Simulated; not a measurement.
# NaIO3, r2SCAN: a self-consistent calculation at fixed positions

Program: an electronic-structure code (development build), plane waves with its own PAW datasets. The cell matches entry 1010597 of the Crystallography Open Database, at 1.001 times its volume per atom.

## Input

Lengths are in Å, energies in eV and positions fractional. Keys for the starting density, mixing and convergence are left out.

```yaml
crystal:
  lattice:
    - [2.87595966, 3.18606313, 0.0]
    - [2.87595966, -3.18606313, 0.0]
    - [0.0, 0.0, -4.05135186]
  atoms:
    - { symbol: Na, position: [0.0, 0.0, 0.0] }
    - { symbol: I, position: [0.5, 0.5, 0.5] }
    - { symbol: O, position: [0.0, 0.0, 0.5] }
    - { symbol: O, position: [0.5, 0.0, 0.0] }
    - { symbol: O, position: [0.0, 0.5, 0.0] }
kpoints:
  mp_grid: { grid: [4, 4, 5], shift: [0.0, 0.0, 0.5] }
magnetization:
  spin_polarized: false
scf:
  occupations: { method: fermi_dirac }
  lower_state_search: "off"
hamiltonian:
  pseudopotentials: { kind: paw }
  xc: r2scan
basis:
  ecutwfc: 500
```

## Result

- Free energy: -10710.0384 eV per cell, -2142.0077 eV per atom (its zero depends on the PAW datasets)
- Energy extrapolated to zero smearing: -10709.9087 eV per cell
- Valence electrons: 44
- k-points at the start of the run: 21
- Spin: not polarised

Electrons near each atom are the smooth valence density's integral over a sphere (radii in Å: Na 1.40, I 1.40, O 0.95). The spheres may overlap, only waves up to 11 Å⁻¹ are summed, and the values aren't ionic charges.

| Atom | Electrons |
|---|---|
| Na 1 | 9.20 |
| I 2 | 14.49 |
| O 3 | 5.33 |
| O 4 | 5.31 |
| O 5 | 5.31 |

Long-wave Fourier components of the smooth valence density, as its integral over the cell times exp(-iG·r), in electrons:

| h k l | d, Å | Re | Im |
|---|---|---|---|
| 0 1 0 | 4.270 | 0.33 | 0.00 |
| 1 0 0 | 4.270 | 0.33 | 0.00 |
| 0 0 1 | 4.051 | 0.45 | 0.00 |
| 1 -1 0 | 3.186 | 12.7 | 0.00 |
| 0 1 1 | 2.939 | 12.1 | 0.00 |
| 0 1 -1 | 2.939 | 12.1 | 0.00 |
| 1 0 1 | 2.939 | 12.1 | 0.00 |
| 1 0 -1 | 2.939 | 12.1 | 0.00 |
| 1 1 0 | 2.876 | 12.0 | 0.00 |
| 1 -1 1 | 2.504 | -13.5 | 0.00 |
| 1 -1 -1 | 2.504 | -13.5 | 0.00 |
| 1 1 1 | 2.345 | -12.5 | 0.00 |
| 1 1 -1 | 2.345 | -12.5 | 0.00 |
| 0 2 0 | 2.135 | 22.2 | 0.00 |

This state isn't known to be the ground state.
